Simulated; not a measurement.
# Ni2MoLaMg4S4, PBE: a self-consistent calculation at fixed positions

Program: an electronic-structure code (development build), plane waves with its own PAW datasets. The cell is a stack of two films. It was generated, and needn't be a real material.

## Input

Lengths are in Å, energies in eV and positions fractional. Keys for the starting density, mixing and convergence are left out.

```yaml
crystal:
  lattice:
    - [4.17352, -0.021664, -0.012406]
    - [2.067998, 3.589268, -0.014063]
    - [-0.044524, -0.032572, 15.033984]
  atoms:
    - { symbol: Ni, position: [0.604866, 0.27068, 0.260628] }
    - { symbol: Ni, position: [0.201136, 0.947837, 0.112278] }
    - { symbol: Mo, position: [0.548825, 0.278435, 0.034874] }
    - { symbol: La, position: [0.879117, 0.637206, 0.192521] }
    - { symbol: Mg, position: [0.110975, 0.673572, 0.355316] }
    - { symbol: Mg, position: [0.469897, 0.958129, 0.502788] }
    - { symbol: Mg, position: [0.837605, 0.257568, 0.678974] }
    - { symbol: Mg, position: [0.189206, 0.592045, 0.83811] }
    - { symbol: S, position: [0.781097, 0.304094, 0.435463] }
    - { symbol: S, position: [0.115303, 0.617522, 0.584427] }
    - { symbol: S, position: [0.453151, 0.940771, 0.750813] }
    - { symbol: S, position: [0.794087, 0.294822, 0.925187] }
kpoints:
  mp_grid: { grid: [5, 5, 2], shift: [0.5, 0.0, 0.0] }
magnetization:
  spin_polarized: false
scf:
  occupations: { method: fermi_dirac }
  lower_state_search: "off"
hamiltonian:
  pseudopotentials: { kind: paw }
  xc: pbe
basis:
  ecutwfc: 420
```

## Result

- Free energy: -34191.3723 eV per cell, -2849.2810 eV per atom (its zero depends on the PAW datasets)
- Energy extrapolated to zero smearing: -34191.2491 eV per cell
- Valence electrons: 125
- k-points at the start of the run: 26
- Spin: not polarised

Electrons near each atom are the smooth valence density's integral over a sphere (radii in Å: Ni 1.38, Mo 1.40, La 1.40, Mg 1.40, S 1.32). The spheres may overlap, only waves up to 11 Å⁻¹ are summed, and the values aren't ionic charges.

| Atom | Electrons |
|---|---|
| Ni 1 | 17.82 |
| Ni 2 | 17.74 |
| Mo 3 | 12.92 |
| La 4 | 8.67 |
| Mg 5 | 9.14 |
| Mg 6 | 8.94 |
| Mg 7 | 8.86 |
| Mg 8 | 8.85 |
| S 9 | 5.40 |
| S 10 | 5.37 |
| S 11 | 5.39 |
| S 12 | 5.85 |

Long-wave Fourier components of the smooth valence density, as its integral over the cell times exp(-iG·r), in electrons:

| h k l | d, Å | Re | Im |
|---|---|---|---|
| 0 0 1 | 15.034 | 9.36 | -23.4 |
| 0 0 2 | 7.517 | -8.67 | -12.9 |
| 0 0 3 | 5.011 | -4.61 | -5.06 |
| 0 0 4 | 3.758 | 2.12 | -9.37 |
| 1 0 0 | 3.627 | -6.02 | -2.16 |
| 0 1 0 | 3.600 | 2.64 | -12.4 |
| 1 1 0 | 3.594 | 23.5 | 12.1 |
| 1 0 -1 | 3.528 | -3.45 | -13.9 |
| 1 0 1 | 3.523 | 0.84 | -1.05 |
| 0 1 -1 | 3.504 | 5.36 | -0.69 |
| 1 1 -1 | 3.502 | 3.36 | 9.10 |
| 0 1 1 | 3.498 | -1.33 | -9.57 |
| 1 1 1 | 3.490 | 21.1 | -9.63 |
| 1 0 -2 | 3.270 | -2.99 | -7.60 |

This state isn't known to be the ground state.
